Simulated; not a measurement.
# AlAg2Te4, PBE: a self-consistent calculation at fixed positions

Program: an electronic-structure code (development build), plane waves with its own PAW datasets. The cell is a crystal's, with a point defect. It was generated, and needn't be a real material.

## Input

Lengths are in Å, energies in eV and positions fractional. Keys for the starting density, mixing and convergence are left out.

```yaml
crystal:
  lattice:
    - [-0.026048, 6.234241, 0.062863]
    - [6.206183, -0.026048, -0.048626]
    - [3.135751, 3.045038, -5.967721]
  atoms:
    - { symbol: Al, position: [0.492891, 0.489484, 0.001341] }
    - { symbol: Ag, position: [0.995847, 0.034475, 0.989428] }
    - { symbol: Ag, position: [0.762562, 0.212647, 0.507621] }
    - { symbol: Te, position: [0.368294, 0.353804, 0.770012] }
    - { symbol: Te, position: [0.612485, 0.110295, 0.25351] }
    - { symbol: Te, position: [0.900256, 0.872347, 0.738579] }
    - { symbol: Te, position: [0.136533, 0.632391, 0.242181] }
kpoints:
  mp_grid: { grid: [3, 4, 3], shift: [0.5, 0.5, 0.0] }
magnetization:
  spin_polarized: false
scf:
  occupations: { method: fermi_dirac, width: 0.1294 }
  lower_state_search: "off"
hamiltonian:
  pseudopotentials: { kind: paw }
  xc: pbe
basis:
  ecutwfc: 420
```

## Result

- Free energy: -43638.2075 eV per cell, -6234.0296 eV per atom (its zero depends on the PAW datasets)
- Energy extrapolated to zero smearing: -43638.0449 eV per cell
- Valence electrons: 105
- k-points at the start of the run: 18
- Spin: not polarised

Electrons near each atom are the smooth valence density's integral over a sphere (radii in Å: Al 1.40, Ag 1.40, Te 1.40). The spheres may overlap, only waves up to 11 Å⁻¹ are summed, and the values aren't ionic charges.

| Atom | Electrons |
|---|---|
| Al 1 | 2.04 |
| Ag 2 | 18.24 |
| Ag 3 | 18.15 |
| Te 4 | 14.18 |
| Te 5 | 14.12 |
| Te 6 | 14.12 |
| Te 7 | 14.05 |

Long-wave Fourier components of the smooth valence density, as its integral over the cell times exp(-iG·r), in electrons:

| h k l | d, Å | Re | Im |
|---|---|---|---|
| 0 0 1 | 5.973 | 3.00 | 1.79 |
| 1 0 0 | 5.572 | 16.5 | 13.5 |
| 0 1 1 | 5.542 | 11.5 | 12.3 |
| 1 0 1 | 5.482 | 11.9 | -14.2 |
| 0 1 0 | 5.473 | 20.7 | -19.4 |
| 1 -1 0 | 4.416 | 1.28 | 5.76 |
| 1 1 1 | 4.380 | 1.03 | -2.24 |
| 1 -1 -1 | 3.594 | 25.4 | -44.0 |
| 1 1 0 | 3.537 | 27.5 | 41.7 |
| 1 1 2 | 3.527 | 29.0 | -42.3 |
| 1 -1 1 | 3.509 | 30.6 | 41.3 |
| 1 0 -1 | 3.386 | 11.1 | -18.6 |
| 0 1 2 | 3.375 | 16.8 | -16.6 |
| 0 1 -1 | 3.328 | 4.97 | 8.08 |

This state isn't known to be the ground state.
